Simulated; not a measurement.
# Cu4O2Cl4, PBE +U: a self-consistent calculation at fixed positions

Program: an electronic-structure code (development build), plane waves with its own PAW datasets. The cell matches entry 2002180 of the Crystallography Open Database, at 0.978 times its volume per atom.

## Input

Lengths are in Å, energies in eV and positions fractional. Keys for the starting density, mixing and convergence are left out.

```yaml
crystal:
  lattice:
    - [0.0, 4.76662484, 3.7039003]
    - [4.8142762, 0.0, 3.7039003]
    - [4.8142762, 4.76662484, 0.0]
  atoms:
    - { symbol: Cu, position: [0.0, 0.0, 0.0], spin: 1.0 }
    - { symbol: Cu, position: [0.0, 0.0, 0.5], spin: 1.0 }
    - { symbol: Cu, position: [0.5, 0.0, 0.0], spin: 1.0 }
    - { symbol: Cu, position: [0.0, 0.5, 0.0], spin: 1.0 }
    - { symbol: O, position: [0.125, 0.125, 0.125] }
    - { symbol: O, position: [0.875, 0.875, 0.875] }
    - { symbol: Cl, position: [0.426, 0.824, 0.824] }
    - { symbol: Cl, position: [0.824, 0.426, 0.426] }
    - { symbol: Cl, position: [0.574, 0.176, 0.176] }
    - { symbol: Cl, position: [0.176, 0.574, 0.574] }
kpoints:
  mp_grid: { grid: [4, 4, 4], shift: [0.0, 0.0, 0.0] }
magnetization:
  spin_polarized: true
scf:
  occupations: { method: gaussian, width: 0.2343 }
hamiltonian:
  pseudopotentials: { kind: paw }
  xc: pbe
  hubbard:
    projectors: all-electron-ortho-atomic
    sites: [{ species: Cu, l: d, u: 6.12, j: 0.65 }]
basis:
  ecutwfc: 420
```

## Result

- Free energy: -31950.1232 eV per cell, -3195.0123 eV per atom (its zero depends on the PAW datasets)
- Energy extrapolated to zero smearing: -31950.1230 eV per cell
- Valence electrons: 116
- k-points at the start of the run: 36 (the crystal's symmetry wasn't imposed)
- Spin: collinear
- Total spin moment of the cell: about 0.0 μB

Electrons near each atom are the smooth valence density's integral over a sphere (radii in Å: Cu 1.40, O 0.95, Cl 1.28). The spheres may overlap, only waves up to 11 Å⁻¹ are summed, and the values aren't ionic charges. The spin moments are the program's own, from other spheres that don't overlap.

| Atom | Electrons | Spin moment, μB |
|---|---|---|
| Cu 1 | 18.87 | -0.54 |
| Cu 2 | 18.87 | 0.54 |
| Cu 3 | 18.87 | -0.54 |
| Cu 4 | 18.87 | 0.54 |
| O 5 | 5.70 | 0.00 |
| O 6 | 5.70 | 0.00 |
| Cl 7 | 6.25 | -0.15 |
| Cl 8 | 6.25 | 0.15 |
| Cl 9 | 6.25 | -0.15 |
| Cl 10 | 6.25 | 0.15 |

Long-wave Fourier components of the smooth valence density, as the integral over the cell of the density times exp(-iG·r), in electrons:

| h k l | d, Å | Re | Im |
|---|---|---|---|
| 0 0 1 | 4.999 | 36.6 | 0.00 |
| 0 1 0 | 4.999 | 36.6 | 0.00 |
| 1 0 0 | 4.999 | 36.6 | 0.00 |
| 1 1 1 | 4.999 | -36.6 | 0.00 |
| 1 1 2 | 3.387 | 3.61 | 0.00 |
| 1 -1 0 | 3.387 | -3.61 | 0.00 |
| 1 0 -1 | 2.936 | -2.13 | 0.00 |
| 1 2 1 | 2.936 | 2.13 | 0.00 |
| 0 1 -1 | 2.925 | 22.2 | 0.00 |
| 2 1 1 | 2.925 | -22.2 | 0.00 |
| 0 1 2 | 2.814 | 14.7 | 0.00 |
| 0 2 1 | 2.814 | 14.7 | 0.00 |
| 1 2 2 | 2.814 | 14.7 | 0.00 |
| 1 -1 -1 | 2.814 | -14.7 | 0.00 |

This state isn't known to be the ground state.
